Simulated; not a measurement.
# Rh6Si2Gd, r2SCAN: a self-consistent calculation at fixed positions

Program: an electronic-structure code (development build), plane waves with its own PAW datasets. The cell is a crystal's, with a point defect. It was generated, and needn't be a real material.

## Input

Lengths are in Å, energies in eV and positions fractional. Keys for the starting density, mixing and convergence are left out.

```yaml
crystal:
  lattice:
    - [8.895583, -0.153318, -0.163248]
    - [-0.076659, 4.440649, -0.116742]
    - [-0.081624, -0.116742, 4.537378]
  atoms:
    - { symbol: Rh, position: [0.000797, 0.493069, 0.493156] }
    - { symbol: Rh, position: [0.502163, 0.509913, 0.510398] }
    - { symbol: Rh, position: [0.243967, 0.008219, 0.509844] }
    - { symbol: Rh, position: [0.758141, 0.00124, 0.487591] }
    - { symbol: Rh, position: [0.243374, 0.494448, 0.993444] }
    - { symbol: Rh, position: [0.746878, 0.50373, 0.995461] }
    - { symbol: Si, position: [0.243025, 0.48444, 0.50724] }
    - { symbol: Si, position: [0.742721, 0.500827, 0.506364] }
    - { symbol: Gd, position: [0.999467, 0.009125, 0.013967] }
kpoints:
  mp_grid: { grid: [2, 4, 4], shift: [0.5, 0.0, 0.5] }
magnetization:
  spin_polarized: false
scf:
  occupations: { method: fermi_dirac }
  lower_state_search: standard
hamiltonian:
  pseudopotentials: { kind: paw }
  xc: r2scan
basis:
  ecutwfc: 500
```

## Result

- Free energy: -49107.1800 eV per cell, -5456.3533 eV per atom (its zero depends on the PAW datasets)
- Valence electrons: 128
- Spin: not polarised

Electrons near each atom are the smooth valence density's integral over a sphere (radii in Å: Rh 1.40, Si 1.40, Gd 1.40). The spheres may overlap, only waves up to 11 Å⁻¹ are summed, and the values aren't ionic charges.

| Atom | Electrons |
|---|---|
| Rh 1 | 16.44 |
| Rh 2 | 16.21 |
| Rh 3 | 16.34 |
| Rh 4 | 16.32 |
| Rh 5 | 16.27 |
| Rh 6 | 16.25 |
| Si 7 | 4.95 |
| Si 8 | 4.88 |
| Gd 9 | 15.75 |

Long-wave Fourier components of the smooth valence density, as its integral over the cell times exp(-iG·r), in electrons:

| h k l | d, Å | Re | Im |
|---|---|---|---|
| 1 0 0 | 8.887 | 18.4 | 0.20 |
| 0 0 1 | 4.530 | -18.2 | 0.05 |
| 2 0 0 | 4.444 | -17.9 | -2.17 |
| 0 1 0 | 4.434 | -18.0 | -1.74 |
| 1 0 -1 | 4.099 | 9.95 | 2.53 |
| 1 -1 0 | 4.026 | 15.2 | 2.10 |
| 1 0 1 | 3.976 | 13.7 | -2.57 |
| 1 1 0 | 3.912 | 11.8 | -2.23 |
| 0 1 -1 | 3.256 | -8.90 | 2.23 |
| 2 0 -1 | 3.234 | -9.28 | 0.60 |
| 2 -1 0 | 3.197 | -8.79 | 1.94 |
| 2 0 1 | 3.114 | -8.71 | -2.34 |
| 0 1 1 | 3.088 | -8.95 | -2.41 |
| 2 1 0 | 3.084 | -8.83 | 2.86 |

This state isn't known to be the ground state.
